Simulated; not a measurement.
# Y2Cl2Mo2O8, a composed functional: a self-consistent calculation at fixed positions

Program: an electronic-structure code (development build), plane waves with its own PAW datasets. The cell is strained, with displaced atoms. It was generated, and needn't be a real material.

## Input

Lengths are in Å, energies in eV and positions fractional. Keys for the starting density, mixing and convergence are left out.

```yaml
crystal:
  lattice:
    - [5.307648, 3.504201, 0.123016]
    - [5.480254, -3.748265, 0.217604]
    - [1.907343, 0.037403, -6.530201]
  atoms:
    - { symbol: "Y", position: [0.229908, 0.220997, 0.887832] }
    - { symbol: "Y", position: [0.784402, 0.782903, 0.09154] }
    - { symbol: Cl, position: [0.018087, 0.010169, 0.230872] }
    - { symbol: Cl, position: [0.993476, 0.972695, 0.768707] }
    - { symbol: Mo, position: [0.370153, 0.357533, 0.270965] }
    - { symbol: Mo, position: [0.631295, 0.630801, 0.729782] }
    - { symbol: O, position: [0.292348, 0.296719, 0.530457] }
    - { symbol: O, position: [0.705454, 0.698199, 0.467613] }
    - { symbol: O, position: [0.463321, 0.46486, 0.787968] }
    - { symbol: O, position: [0.536374, 0.549265, 0.195327] }
    - { symbol: O, position: [0.502714, 0.884559, 0.847038] }
    - { symbol: O, position: [0.106759, 0.486276, 0.148705] }
    - { symbol: O, position: [0.484526, 0.112773, 0.158431] }
    - { symbol: O, position: [0.881407, 0.516048, 0.855079] }
kpoints:
  mp_grid: { grid: [3, 3, 3], shift: [0.0, 0.0, 0.5] }
magnetization:
  spin_polarized: false
scf:
  occupations: { method: fermi_dirac }
  lower_state_search: "off"
hamiltonian:
  pseudopotentials: { kind: paw }
  xc: { exchange: r2scan, correlation: pbe }
basis:
  ecutwfc: 500
```

## Result

- Free energy: -24385.1235 eV per cell, -1741.7945 eV per atom (its zero depends on the PAW datasets)
- Energy extrapolated to zero smearing: -24385.1235 eV per cell
- Valence electrons: 112
- k-points at the start of the run: 14
- Spin: not polarised

Electrons near each atom are the smooth valence density's integral over a sphere (radii in Å: Y 1.40, Cl 1.28, Mo 1.40, O 0.95). The spheres may overlap, only waves up to 11 Å⁻¹ are summed, and the values aren't ionic charges.

| Atom | Electrons |
|---|---|
| Y 1 | 8.65 |
| Y 2 | 8.67 |
| Cl 3 | 6.26 |
| Cl 4 | 6.28 |
| Mo 5 | 13.93 |
| Mo 6 | 14.18 |
| O 7 | 5.80 |
| O 8 | 5.75 |
| O 9 | 5.78 |
| O 10 | 5.65 |
| O 11 | 5.79 |
| O 12 | 5.75 |
| O 13 | 5.82 |
| O 14 | 5.80 |

Long-wave Fourier components of the smooth valence density, as its integral over the cell times exp(-iG·r), in electrons:

| h k l | d, Å | Re | Im |
|---|---|---|---|
| 0 0 1 | 6.586 | 18.0 | 0.78 |
| 0 1 0 | 6.101 | -16.8 | 0.73 |
| 1 0 0 | 5.814 | -17.3 | -0.63 |
| 1 1 0 | 5.220 | -23.1 | -0.42 |
| 0 1 1 | 4.787 | -6.36 | 0.43 |
| 1 0 1 | 4.748 | -4.79 | 0.11 |
| 1 1 1 | 4.705 | 17.5 | 0.70 |
| 0 1 -1 | 4.218 | 12.8 | 1.96 |
| 1 0 -1 | 4.051 | 11.7 | 1.05 |
| 1 1 -1 | 3.668 | -28.8 | -0.56 |
| 1 -1 0 | 3.623 | 44.6 | -2.07 |
| 0 0 2 | 3.293 | -25.3 | -0.07 |
| 1 -1 1 | 3.207 | -6.39 | 0.53 |
| 1 2 0 | 3.202 | 21.3 | 2.80 |

This state isn't known to be the ground state.
